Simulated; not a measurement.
# Hf3CaC4, RPBE with spin-orbit coupling: a self-consistent calculation at fixed positions

Program: an electronic-structure code (development build), plane waves with its own PAW datasets. The cell is a known structure type with other elements put in, then strained and with its atoms displaced. It was generated, and needn't be a real material.

## Input

Lengths are in Å, energies in eV and positions fractional. Keys for the starting density, mixing and convergence are left out.

```yaml
crystal:
  lattice:
    - [0.028665, 4.584034, -0.017137]
    - [3.524618, 0.022191, 0.020225]
    - [1.740824, 2.326606, -6.238816]
  atoms:
    - { symbol: Hf, position: [0.982258, 0.497229, 0.986321] }
    - { symbol: Hf, position: [0.699859, 0.692916, 0.620249] }
    - { symbol: Hf, position: [0.304365, 0.329293, 0.385473] }
    - { symbol: Ca, position: [0.479759, 0.926906, 0.016016] }
    - { symbol: C, position: [0.018002, 0.864377, 0.251902] }
    - { symbol: C, position: [0.729163, 0.860242, 0.260804] }
    - { symbol: C, position: [0.950218, 0.113494, 0.73529] }
    - { symbol: C, position: [0.312421, 0.12582, 0.743483] }
kpoints:
  mp_grid: { grid: [4, 5, 3], shift: [0.0, 0.5, 0.5] }
magnetization:
  noncollinear: true
  spin_orbit: true
scf:
  occupations: { method: fermi_dirac }
hamiltonian:
  pseudopotentials: { kind: paw_fr }
  xc: rpbe
basis:
  ecutwfc: 420
```

## Result

- Free energy: -50085.0566 eV per cell, -6260.6321 eV per atom (its zero depends on the PAW datasets)
- Energy extrapolated to zero smearing: -50085.0042 eV per cell
- Valence electrons: 104
- k-points at the start of the run: 31
- Spin: spinor wavefunctions, with every site's spin moment under 0.01 μB

Electrons near each atom are the smooth valence density's integral over a sphere (radii in Å: Hf 1.40, Ca 1.40, C 1.06). The spheres may overlap, only waves up to 11 Å⁻¹ are summed, and the values aren't ionic charges.

| Atom | Electrons |
|---|---|
| Hf 1 | 24.13 |
| Hf 2 | 24.17 |
| Hf 3 | 24.08 |
| Ca 4 | 9.49 |
| C 5 | 4.41 |
| C 6 | 4.38 |
| C 7 | 3.92 |
| C 8 | 3.88 |

Long-wave Fourier components of the smooth valence density, as its integral over the cell times exp(-iG·r), in electrons:

| h k l | d, Å | Re | Im |
|---|---|---|---|
| 0 0 1 | 6.240 | -3.46 | 1.80 |
| 1 0 1 | 4.313 | 0.76 | 3.33 |
| 1 0 0 | 4.292 | 4.30 | 2.38 |
| 0 1 0 | 3.402 | -21.3 | 4.00 |
| 0 1 1 | 3.381 | -16.8 | 1.74 |
| 0 0 2 | 3.120 | 17.0 | 1.43 |
| 1 0 2 | 3.092 | 39.6 | 2.80 |
| 1 0 -1 | 3.069 | 39.0 | -0.12 |
| 1 1 1 | 2.811 | 16.4 | -9.18 |
| 1 -1 0 | 2.777 | 15.9 | 1.65 |
| 0 1 -1 | 2.704 | 11.5 | 2.04 |
| 0 1 2 | 2.674 | 10.5 | -5.26 |
| 1 1 0 | 2.567 | -42.2 | -1.92 |
| 1 1 2 | 2.559 | -42.6 | -4.96 |

This state isn't known to be the ground state.
